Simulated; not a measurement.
# MoCl6K2, PBE: a self-consistent calculation at fixed positions

Program: an electronic-structure code (development build), plane waves with its own PAW datasets. The cell matches entry 1535942 of the Crystallography Open Database, at 1.045 times its volume per atom.

## Input

Lengths are in Å, energies in eV and positions fractional. Keys for the starting density, mixing and convergence are left out.

```yaml
crystal:
  lattice:
    - [0.0, 4.997952, 4.997952]
    - [4.997952, 0.0, 4.997952]
    - [4.997952, 4.997952, 0.0]
  atoms:
    - { symbol: Mo, position: [0.0, 0.0, 0.0] }
    - { symbol: Cl, position: [0.765, 0.235, 0.235] }
    - { symbol: Cl, position: [0.235, 0.765, 0.235] }
    - { symbol: Cl, position: [0.235, 0.765, 0.765] }
    - { symbol: Cl, position: [0.765, 0.235, 0.765] }
    - { symbol: Cl, position: [0.235, 0.235, 0.765] }
    - { symbol: Cl, position: [0.765, 0.765, 0.235] }
    - { symbol: K, position: [0.25, 0.25, 0.25] }
    - { symbol: K, position: [0.75, 0.75, 0.75] }
kpoints:
  mp_grid: { grid: [3, 3, 3], shift: [0.0, 0.0, 0.0] }
magnetization:
  spin_polarized: false
scf:
  occupations: { method: tetrahedron }
  lower_state_search: "off"
hamiltonian:
  pseudopotentials: { kind: paw }
  xc: pbe
basis:
  ecutwfc: 420
```

## Result

- Free energy: -14520.7308 eV per cell, -1613.4145 eV per atom (its zero depends on the PAW datasets)
- Valence electrons: 74
- k-points at the start of the run: 4
- Spin: not polarised

Electrons near each atom are the smooth valence density's integral over a sphere (radii in Å: Mo 1.40, Cl 1.28, K 1.40). The spheres may overlap, only waves up to 11 Å⁻¹ are summed, and the values aren't ionic charges.

| Atom | Electrons |
|---|---|
| Mo 1 | 12.75 |
| Cl 2 | 6.25 |
| Cl 3 | 6.25 |
| Cl 4 | 6.25 |
| Cl 5 | 6.25 |
| Cl 6 | 6.25 |
| Cl 7 | 6.25 |
| K 8 | 7.78 |
| K 9 | 7.78 |

Long-wave Fourier components of the smooth valence density, as its integral over the cell times exp(-iG·r), in electrons:

| h k l | d, Å | Re | Im |
|---|---|---|---|
| 0 0 1 | 5.771 | 14.8 | 0.00 |
| 0 1 0 | 5.771 | 14.8 | 0.00 |
| 1 0 0 | 5.771 | 14.8 | 0.00 |
| 1 1 1 | 5.771 | 14.8 | 0.00 |
| 0 1 1 | 4.998 | 8.25 | 0.00 |
| 1 0 1 | 4.998 | 8.25 | 0.00 |
| 1 1 0 | 4.998 | 8.25 | 0.00 |
| 0 1 -1 | 3.534 | 11.9 | 0.00 |
| 1 0 -1 | 3.534 | 11.9 | 0.00 |
| 1 1 2 | 3.534 | 11.9 | 0.00 |
| 1 2 1 | 3.534 | 11.9 | 0.00 |
| 1 -1 0 | 3.534 | 11.9 | 0.00 |
| 2 1 1 | 3.534 | 11.9 | 0.00 |
| 0 1 2 | 3.014 | 6.97 | 0.00 |

This state isn't known to be the ground state.
